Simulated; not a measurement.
# Al3Y3Ge2Na, r2SCAN: a self-consistent calculation at fixed positions

Program: an electronic-structure code (development build), plane waves with its own PAW datasets. The cell is a known structure type with other elements put in, at an estimated volume. It was generated, and needn't be a real material.

## Input

Lengths are in Å, energies in eV and positions fractional. Keys for the starting density, mixing and convergence are left out.

```yaml
crystal:
  lattice:
    - [7.149454, 0.0, 0.0]
    - [0.0, 7.149454, 0.0]
    - [0.0, 0.0, 4.276954]
  atoms:
    - { symbol: Al, position: [0.2268, 0.0, 0.5] }
    - { symbol: Al, position: [0.7732, 0.7732, 0.5] }
    - { symbol: Al, position: [0.0, 0.2268, 0.5] }
    - { symbol: "Y", position: [0.5963, 0.0, 0.0] }
    - { symbol: "Y", position: [0.4037, 0.4037, 0.0] }
    - { symbol: "Y", position: [0.0, 0.5963, 0.0] }
    - { symbol: Ge, position: [0.33333, 0.66667, 0.5] }
    - { symbol: Ge, position: [0.66667, 0.33333, 0.5] }
    - { symbol: Na, position: [0.0, 0.0, 0.0] }
kpoints:
  mp_grid: { grid: [3, 3, 4], shift: [0.5, 0.5, 0.0] }
magnetization:
  spin_polarized: false
scf:
  occupations: { method: fermi_dirac, width: 0.0193 }
  lower_state_search: "off"
hamiltonian:
  pseudopotentials: { kind: paw }
  xc: r2scan
basis:
  ecutwfc: 500
```

## Result

- Free energy: -23293.9869 eV per cell, -2588.2208 eV per atom (its zero depends on the PAW datasets)
- Energy extrapolated to zero smearing: -23293.9793 eV per cell
- Valence electrons: 79
- k-points at the start of the run: 12
- Spin: not polarised

Electrons near each atom are the smooth valence density's integral over a sphere (radii in Å: Al 1.40, Y 1.40, Ge 1.40, Na 1.40). The spheres may overlap, only waves up to 11 Å⁻¹ are summed, and the values aren't ionic charges.

| Atom | Electrons |
|---|---|
| Al 1 | 2.13 |
| Al 2 | 2.00 |
| Al 3 | 2.13 |
| Y 4 | 8.82 |
| Y 5 | 8.86 |
| Y 6 | 8.82 |
| Ge 7 | 12.95 |
| Ge 8 | 12.95 |
| Na 9 | 8.60 |

Long-wave Fourier components of the smooth valence density, as its integral over the cell times exp(-iG·r), in electrons:

| h k l | d, Å | Re | Im |
|---|---|---|---|
| 0 1 0 | 7.149 | -7.70 | 0.02 |
| 1 0 0 | 7.149 | -7.70 | 0.02 |
| 1 1 0 | 5.055 | 20.5 | 13.8 |
| 1 -1 0 | 5.055 | -7.10 | 0.00 |
| 0 0 1 | 4.277 | 2.07 | 0.00 |
| 0 1 1 | 3.670 | 12.5 | 0.01 |
| 0 1 -1 | 3.670 | 12.5 | 0.01 |
| 1 0 1 | 3.670 | 12.5 | 0.01 |
| 1 0 -1 | 3.670 | 12.5 | 0.01 |
| 0 2 0 | 3.575 | 6.08 | -0.03 |
| 2 0 0 | 3.575 | 6.08 | -0.03 |
| 1 1 1 | 3.265 | -20.4 | 12.9 |
| 1 1 -1 | 3.265 | -20.4 | 12.9 |
| 1 -1 1 | 3.265 | 12.5 | 0.00 |

This state isn't known to be the ground state.
